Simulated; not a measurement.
# Si14, r2SCAN: a self-consistent calculation at fixed positions

Program: an electronic-structure code (development build), plane waves with its own PAW datasets. The cell is a slab in vacuum. It was generated, and needn't be a real material.

## Input

Lengths are in Å, energies in eV and positions fractional. Keys for the starting density, mixing and convergence are left out.

```yaml
crystal:
  lattice:
    - [4.28609, 0.0, 0.0]
    - [0.912781, -2.649867, 0.0]
    - [0.0, 0.0, 37.19794347]
  atoms:
    - { symbol: Si, position: [0.705493, 0.163408, 0.22850726] }
    - { symbol: Si, position: [0.678964, 0.153032, 0.31546354] }
    - { symbol: Si, position: [0.669394, 0.148047, 0.39560069] }
    - { symbol: Si, position: [0.656047, 0.071359, 0.48031048] }
    - { symbol: Si, position: [0.621172, 0.08649, 0.56582132] }
    - { symbol: Si, position: [0.54184, 0.089979, 0.64764466] }
    - { symbol: Si, position: [0.50442, 0.08091, 0.72810577] }
    - { symbol: Si, position: [0.277676, 0.861615, 0.26935387] }
    - { symbol: Si, position: [0.220678, 0.81454, 0.3580822] }
    - { symbol: Si, position: [0.15694, 0.870396, 0.44051541] }
    - { symbol: Si, position: [0.1026, 0.891929, 0.52225467] }
    - { symbol: Si, position: [0.103949, 0.815216, 0.60409571] }
    - { symbol: Si, position: [0.098356, 0.797005, 0.69183092] }
    - { symbol: Si, position: [0.048894, 0.791596, 0.77149274] }
kpoints:
  mp_grid: { grid: [5, 7, 1], shift: [0.0, 0.5, 0.0] }
magnetization:
  spin_polarized: false
scf:
  occupations: { method: gaussian, width: 0.0716 }
  lower_state_search: "off"
hamiltonian:
  pseudopotentials: { kind: paw }
  xc: r2scan
efield:
  axis: 3
  dipole_correction: true
basis:
  ecutwfc: 500
```

## Result

- Free energy: -8934.2564 eV per cell, -638.1612 eV per atom (its zero depends on the PAW datasets)
- Energy extrapolated to zero smearing: -8934.2447 eV per cell
- Valence electrons: 56
- k-points at the start of the run: 18
- Spin: not polarised

Electrons near each atom are the smooth valence density's integral over a sphere (radii in Å: Si 1.40). The spheres may overlap, only waves up to 11 Å⁻¹ are summed, and the values aren't ionic charges.

| Atom | Electrons |
|---|---|
| Si 1 | 2.90 |
| Si 2 | 3.07 |
| Si 3 | 3.15 |
| Si 4 | 3.19 |
| Si 5 | 3.17 |
| Si 6 | 3.05 |
| Si 7 | 3.20 |
| Si 8 | 3.07 |
| Si 9 | 3.15 |
| Si 10 | 3.11 |
| Si 11 | 3.17 |
| Si 12 | 3.16 |
| Si 13 | 3.20 |
| Si 14 | 2.87 |

Long-wave Fourier components of the smooth valence density, as its integral over the cell times exp(-iG·r), in electrons:

| h k l | d, Å | Re | Im |
|---|---|---|---|
| 0 0 1 | 37.198 | -29.3 | 0.35 |
| 0 0 2 | 18.599 | -7.41 | -0.14 |
| 0 0 3 | 12.399 | 6.65 | -0.43 |
| 0 0 4 | 9.300 | 5.97 | 0.41 |
| 0 0 5 | 7.440 | -1.02 | 0.46 |
| 0 0 6 | 6.200 | -4.39 | -0.94 |
| 0 0 7 | 5.314 | -0.81 | 0.04 |
| 0 0 8 | 4.650 | 2.48 | 1.26 |
| 0 0 9 | 4.133 | 1.11 | -1.34 |
| 1 0 0 | 4.052 | -0.95 | -0.64 |
| 1 0 1 | 4.029 | 2.63 | 2.45 |
| 1 0 -1 | 4.029 | -1.76 | -1.72 |
| 1 0 2 | 3.959 | 1.24 | 1.01 |
| 1 0 -2 | 3.959 | 1.22 | 0.64 |

This state isn't known to be the ground state.
